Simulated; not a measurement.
# Ag3Fe3I6, PBE: a self-consistent calculation at fixed positions

Program: an electronic-structure code (development build), plane waves with its own PAW datasets. The cell is a known structure type with other elements put in, then strained and with its atoms displaced. It was generated, and needn't be a real material.

## Input

Lengths are in Å, energies in eV and positions fractional. Keys for the starting density, mixing and convergence are left out.

```yaml
crystal:
  lattice:
    - [4.098405, 7.111122, -0.003067]
    - [-4.067577, 7.093324, -0.001485]
    - [-0.001185, -0.001968, 6.090622]
  atoms:
    - { symbol: Ag, position: [0.001214, 0.990967, 0.005272] }
    - { symbol: Fe, position: [0.519717, 0.505457, 0.501118] }
    - { symbol: Fe, position: [0.002613, 0.508679, 0.498913] }
    - { symbol: Fe, position: [0.491978, 0.027689, 0.495446] }
    - { symbol: I, position: [0.14656, 0.681748, 0.72301] }
    - { symbol: I, position: [0.163723, 0.176181, 0.756204] }
    - { symbol: I, position: [0.666494, 0.17392, 0.754238] }
    - { symbol: I, position: [0.836389, 0.345934, 0.257129] }
    - { symbol: I, position: [0.333405, 0.845146, 0.247283] }
    - { symbol: I, position: [0.831694, 0.82957, 0.272422] }
    - { symbol: Ag, position: [0.373583, 0.333674, 0.288034] }
    - { symbol: Ag, position: [0.669197, 0.661187, 0.742697] }
kpoints:
  mp_grid: { grid: [3, 3, 3], shift: [0.5, 0.0, 0.5] }
magnetization:
  spin_polarized: false
scf:
  occupations: { method: fermi_dirac }
  lower_state_search: "off"
hamiltonian:
  pseudopotentials: { kind: paw }
  xc: pbe
basis:
  ecutwfc: 420
```

## Result

- Free energy: -81284.6263 eV per cell, -6773.7189 eV per atom (its zero depends on the PAW datasets)
- Energy extrapolated to zero smearing: -81284.3022 eV per cell
- Valence electrons: 207
- k-points at the start of the run: 14
- Spin: not polarised

Electrons near each atom are the smooth valence density's integral over a sphere (radii in Å: Ag 1.40, Fe 1.40, I 1.40). The spheres may overlap, only waves up to 11 Å⁻¹ are summed, and the values aren't ionic charges.

| Atom | Electrons |
|---|---|
| Ag 1 | 18.07 |
| Fe 2 | 15.25 |
| Fe 3 | 15.29 |
| Fe 4 | 15.23 |
| I 5 | 15.09 |
| I 6 | 15.06 |
| I 7 | 15.06 |
| I 8 | 15.07 |
| I 9 | 15.06 |
| I 10 | 15.08 |
| Ag 11 | 17.94 |
| Ag 12 | 17.87 |

Long-wave Fourier components of the smooth valence density, as its integral over the cell times exp(-iG·r), in electrons:

| h k l | d, Å | Re | Im |
|---|---|---|---|
| 1 1 0 | 7.102 | 1.47 | 1.67 |
| 1 0 0 | 7.093 | -0.89 | 4.63 |
| 0 1 0 | 7.066 | -0.98 | -0.45 |
| 0 0 1 | 6.091 | -35.5 | -0.55 |
| 1 1 -1 | 4.625 | 26.2 | -4.50 |
| 1 0 -1 | 4.622 | 32.5 | -3.82 |
| 1 1 1 | 4.622 | 34.4 | -7.60 |
| 1 0 1 | 4.619 | 26.5 | 4.66 |
| 0 1 1 | 4.613 | 29.4 | -0.35 |
| 0 1 -1 | 4.613 | 35.8 | 2.14 |
| 2 1 0 | 4.104 | 5.42 | -1.08 |
| 1 2 0 | 4.088 | 7.24 | 3.86 |
| 1 -1 0 | 4.083 | 7.09 | -14.3 |
| 2 2 0 | 3.551 | -5.32 | -0.16 |

This state isn't known to be the ground state.
